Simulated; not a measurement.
# Si4Pt4Yb2, PBE: a self-consistent calculation at fixed positions

Program: an electronic-structure code (development build), plane waves with its own PAW datasets. The cell is a known structure type with other elements put in, at an estimated volume. It was generated, and needn't be a real material.

## Input

Lengths are in Å, energies in eV and positions fractional. Keys for the starting density, mixing and convergence are left out.

```yaml
crystal:
  lattice:
    - [0.0, 4.14001646, 0.0]
    - [8.28003292, 0.0, 0.0]
    - [2.07000823, 2.07000823, -4.74550527]
  atoms:
    - { symbol: Si, position: [0.375, 0.1875, 0.25] }
    - { symbol: Si, position: [0.375, 0.6875, 0.25] }
    - { symbol: Si, position: [0.625, 0.3125, 0.75] }
    - { symbol: Si, position: [0.625, 0.8125, 0.75] }
    - { symbol: Pt, position: [0.75, 0.125, 0.5] }
    - { symbol: Pt, position: [0.75, 0.625, 0.5] }
    - { symbol: Pt, position: [0.25, 0.375, 0.5] }
    - { symbol: Pt, position: [0.25, 0.875, 0.5] }
    - { symbol: Yb, position: [0.0, 0.0, 0.0], spin: 5.0 }
    - { symbol: Yb, position: [0.0, 0.5, 0.0], spin: 5.0 }
kpoints:
  mp_grid: { grid: [5, 3, 4], shift: [0.0, 0.0, 0.0] }
magnetization:
  spin_polarized: true
scf:
  occupations: { method: cold, width: 0.0918 }
  lower_state_search: "off"
hamiltonian:
  pseudopotentials: { kind: paw }
  xc: pbe
basis:
  ecutwfc: 420
```

## Result

- Free energy: -80234.0488 eV per cell, -8023.4049 eV per atom (its zero depends on the PAW datasets)
- Valence electrons: 136
- Spin: collinear, with every site's spin moment under 0.01 μB

Electrons near each atom are the smooth valence density's integral over a sphere (radii in Å: Si 1.40, Pt 1.40, Yb 1.40). The spheres may overlap, only waves up to 11 Å⁻¹ are summed, and the values aren't ionic charges.

| Atom | Electrons |
|---|---|
| Si 1 | 4.06 |
| Si 2 | 4.06 |
| Si 3 | 4.06 |
| Si 4 | 4.06 |
| Pt 5 | 17.39 |
| Pt 6 | 17.39 |
| Pt 7 | 17.39 |
| Pt 8 | 17.39 |
| Yb 9 | 22.10 |
| Yb 10 | 22.10 |

Long-wave Fourier components of the smooth valence density, as its integral over the cell times exp(-iG·r), in electrons:

| h k l | d, Å | Re | Im |
|---|---|---|---|
| 0 0 1 | 4.745 | -17.8 | 0.00 |
| 0 2 0 | 3.795 | 31.9 | 0.00 |
| 0 2 1 | 3.795 | 32.0 | 0.00 |
| 1 0 0 | 3.795 | 31.9 | 0.00 |
| 1 0 1 | 3.795 | 31.9 | 0.00 |
| 1 2 1 | 2.927 | -6.15 | 0.00 |
| 1 -2 0 | 2.927 | -6.15 | 0.00 |
| 0 2 2 | 2.514 | 30.7 | 0.00 |
| 0 2 -1 | 2.514 | 30.7 | 0.00 |
| 1 0 2 | 2.514 | 30.7 | 0.00 |
| 1 0 -1 | 2.514 | 30.7 | 0.00 |
| 1 2 0 | 2.491 | 64.4 | 0.00 |
| 1 2 2 | 2.491 | 64.4 | 0.00 |
| 1 -2 1 | 2.491 | 64.4 | 0.00 |

This state isn't known to be the ground state.
